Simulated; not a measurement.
# Mg2C2O6, r2SCAN: a self-consistent calculation at fixed positions

Program: an electronic-structure code (development build), plane waves with its own PAW datasets. The cell matches entry 9001849 of the Crystallography Open Database, at 1.027 times its volume per atom.

## Input

Lengths are in Å, energies in eV and positions fractional. Keys for the starting density, mixing and convergence are left out.

```yaml
crystal:
  lattice:
    - [2.337702, 4.049013, 0.0]
    - [-2.337702, 4.049013, 0.0]
    - [0.0, -2.699342, 5.050735]
  atoms:
    - { symbol: Mg, position: [0.0, 0.0, 0.0] }
    - { symbol: Mg, position: [0.5, 0.5, 0.5] }
    - { symbol: C, position: [0.25, 0.25, 0.75] }
    - { symbol: C, position: [0.75, 0.75, 0.25] }
    - { symbol: O, position: [0.528, 0.972, 0.75] }
    - { symbol: O, position: [0.25, 0.528, 0.75] }
    - { symbol: O, position: [0.972, 0.25, 0.75] }
    - { symbol: O, position: [0.472, 0.028, 0.25] }
    - { symbol: O, position: [0.75, 0.472, 0.25] }
    - { symbol: O, position: [0.028, 0.75, 0.25] }
kpoints:
  mp_grid: { grid: [5, 5, 4], shift: [0.5, 0.5, 0.0] }
magnetization:
  spin_polarized: false
scf:
  occupations: { method: fermi_dirac, width: 0.0231 }
  lower_state_search: "off"
hamiltonian:
  pseudopotentials: { kind: paw }
  xc: r2scan
basis:
  ecutwfc: 500
```

## Result

- Free energy: -7774.0928 eV per cell, -777.4093 eV per atom (its zero depends on the PAW datasets)
- Energy extrapolated to zero smearing: -7774.0928 eV per cell
- Valence electrons: 64
- k-points at the start of the run: 33
- Spin: not polarised

Electrons near each atom are the smooth valence density's integral over a sphere (radii in Å: Mg 1.40, C 1.06, O 0.95). The spheres may overlap, only waves up to 11 Å⁻¹ are summed, and the values aren't ionic charges.

| Atom | Electrons |
|---|---|
| Mg 1 | 9.38 |
| Mg 2 | 9.38 |
| C 3 | 5.78 |
| C 4 | 5.78 |
| O 5 | 6.01 |
| O 6 | 6.01 |
| O 7 | 6.01 |
| O 8 | 6.01 |
| O 9 | 6.01 |
| O 10 | 6.01 |

Long-wave Fourier components of the smooth valence density, as its integral over the cell times exp(-iG·r), in electrons:

| h k l | d, Å | Re | Im |
|---|---|---|---|
| 1 1 0 | 3.571 | 4.10 | 0.00 |
| 0 1 -1 | 3.571 | 4.10 | 0.00 |
| 1 0 -1 | 3.571 | 4.10 | 0.00 |
| 1 1 -2 | 2.766 | 22.7 | 0.00 |
| 0 1 1 | 2.766 | 22.7 | 0.00 |
| 1 0 1 | 2.766 | 22.7 | 0.00 |
| 0 0 2 | 2.525 | -14.0 | 0.00 |
| 1 2 -1 | 2.338 | 5.87 | 0.00 |
| 2 1 -1 | 2.338 | 5.87 | 0.00 |
| 1 -1 0 | 2.338 | 5.87 | 0.00 |
| 1 2 0 | 2.122 | -15.3 | 0.00 |
| 2 1 0 | 2.122 | 15.3 | 0.00 |
| 1 2 -2 | 2.122 | 15.3 | 0.00 |
| 2 1 -2 | 2.122 | -15.3 | 0.00 |

This state isn't known to be the ground state.
